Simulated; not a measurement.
# AgRb3, r2SCAN: a self-consistent calculation at fixed positions

Program: an electronic-structure code (development build), plane waves with its own PAW datasets. The cell is a known structure type with other elements put in, then strained and with its atoms displaced. It was generated, and needn't be a real material.

## Input

Lengths are in Å, energies in eV and positions fractional. Keys for the starting density, mixing and convergence are left out.

```yaml
crystal:
  lattice:
    - [5.166648, -0.035771, 0.006313]
    - [-0.035771, 5.153196, -0.031198]
    - [0.006313, -0.031198, 5.155383]
  atoms:
    - { symbol: Ag, position: [0.933798, 0.001231, 0.009122] }
    - { symbol: Rb, position: [0.008187, 0.506482, 0.493471] }
    - { symbol: Rb, position: [0.510274, 0.005994, 0.490146] }
    - { symbol: Rb, position: [0.552432, 0.52671, 0.021662] }
kpoints:
  mp_grid: { grid: [4, 4, 4], shift: [0.5, 0.5, 0.0] }
magnetization:
  spin_polarized: false
scf:
  occupations: { method: fermi_dirac, width: 0.085 }
  lower_state_search: "off"
hamiltonian:
  pseudopotentials: { kind: paw }
  xc: r2scan
basis:
  ecutwfc: 500
```

## Result

- Free energy: -17435.8919 eV per cell, -4358.9730 eV per atom (its zero depends on the PAW datasets)
- Energy extrapolated to zero smearing: -17435.8718 eV per cell
- Valence electrons: 46
- k-points at the start of the run: 32
- Spin: not polarised

Electrons near each atom are the smooth valence density's integral over a sphere (radii in Å: Ag 1.40, Rb 1.40). The spheres may overlap, only waves up to 11 Å⁻¹ are summed, and the values aren't ionic charges.

| Atom | Electrons |
|---|---|
| Ag 1 | 18.07 |
| Rb 2 | 7.51 |
| Rb 3 | 7.52 |
| Rb 4 | 7.53 |

Long-wave Fourier components of the smooth valence density, as its integral over the cell times exp(-iG·r), in electrons:

| h k l | d, Å | Re | Im |
|---|---|---|---|
| 1 0 0 | 5.166 | 8.89 | 8.88 |
| 0 0 1 | 5.155 | 9.90 | -2.50 |
| 0 1 0 | 5.152 | 10.1 | 0.98 |
| 1 -1 0 | 3.674 | 7.95 | 5.29 |
| 0 1 -1 | 3.667 | 9.29 | 0.98 |
| 1 0 1 | 3.653 | 8.91 | 7.36 |
| 1 0 -1 | 3.645 | 7.76 | 7.36 |
| 1 1 0 | 3.623 | 7.52 | 4.25 |
| 0 1 1 | 3.623 | 9.47 | 0.45 |
| 1 -1 1 | 3.006 | 24.0 | 3.60 |
| 1 -1 -1 | 2.977 | 23.3 | 5.16 |
| 1 1 -1 | 2.974 | 23.1 | 3.03 |
| 1 1 1 | 2.955 | 23.1 | 1.55 |
| 2 0 0 | 2.583 | 16.8 | 5.47 |

This state isn't known to be the ground state.
